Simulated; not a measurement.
# K2Au2S2, PBE: a self-consistent calculation at fixed positions

Program: an electronic-structure code (development build), plane waves with its own PAW datasets. The cell is strained, with displaced atoms. It was generated, and needn't be a real material. It carries a charge of -1 e.

## Input

Lengths are in Å, energies in eV and positions fractional. Keys for the starting density, mixing and convergence are left out.

```yaml
crystal:
  lattice:
    - [3.3591, 4.020694, -0.046195]
    - [3.243453, -3.927822, 0.2939]
    - [-0.256193, 0.282473, -6.800947]
  atoms:
    - { symbol: K, position: [0.393514, 0.673788, 0.766377] }
    - { symbol: K, position: [0.627762, 0.398099, 0.268962] }
    - { symbol: Au, position: [0.990699, 0.979154, 0.013641] }
    - { symbol: Au, position: [0.972034, 0.032657, 0.478092] }
    - { symbol: S, position: [0.805482, 0.232511, 0.762867] }
    - { symbol: S, position: [0.201238, 0.772566, 0.24142] }
kpoints:
  mp_grid: { grid: [4, 4, 3], shift: [0.0, 0.5, 0.0] }
magnetization:
  spin_polarized: false
scf:
  occupations: { method: fermi_dirac, width: 0.0187 }
  lower_state_search: "off"
hamiltonian:
  pseudopotentials: { kind: paw }
  xc: pbe
total_charge: -1
basis:
  ecutwfc: 420
```

## Result

- Free energy: -31174.6378 eV per cell, -5195.7730 eV per atom (its zero depends on the PAW datasets)
- Energy extrapolated to zero smearing: -31174.6325 eV per cell
- Valence electrons: 69
- k-points at the start of the run: 24
- Spin: not polarised

Electrons near each atom are the smooth valence density's integral over a sphere (radii in Å: K 1.40, Au 1.40, S 1.32). The spheres may overlap, only waves up to 11 Å⁻¹ are summed, and the values aren't ionic charges.

| Atom | Electrons |
|---|---|
| K 1 | 7.86 |
| K 2 | 7.86 |
| Au 3 | 17.90 |
| Au 4 | 17.95 |
| S 5 | 5.37 |
| S 6 | 5.42 |

Long-wave Fourier components of the smooth valence density, as the integral over the cell of the density times exp(-iG·r), in electrons:

| h k l | d, Å | Re | Im |
|---|---|---|---|
| 0 0 1 | 6.768 | 0.69 | -3.84 |
| 1 0 0 | 5.150 | 24.3 | 4.41 |
| 0 1 0 | 4.984 | 23.6 | 0.85 |
| 0 1 -1 | 4.247 | 2.36 | 7.06 |
| 1 0 -1 | 4.107 | -0.85 | 1.09 |
| 1 0 1 | 4.090 | 1.87 | -6.10 |
| 1 -1 0 | 3.962 | 20.1 | 4.28 |
| 0 1 1 | 3.814 | -1.27 | 4.41 |
| 1 -1 1 | 3.555 | -13.1 | -9.18 |
| 0 0 2 | 3.384 | 7.88 | 3.97 |
| 1 -1 -1 | 3.298 | 13.0 | -0.01 |
| 1 1 0 | 3.293 | 41.0 | -1.30 |
| 1 1 -1 | 3.055 | -2.35 | 5.47 |
| 0 1 -2 | 2.958 | 26.4 | -1.89 |

This state isn't known to be the ground state.
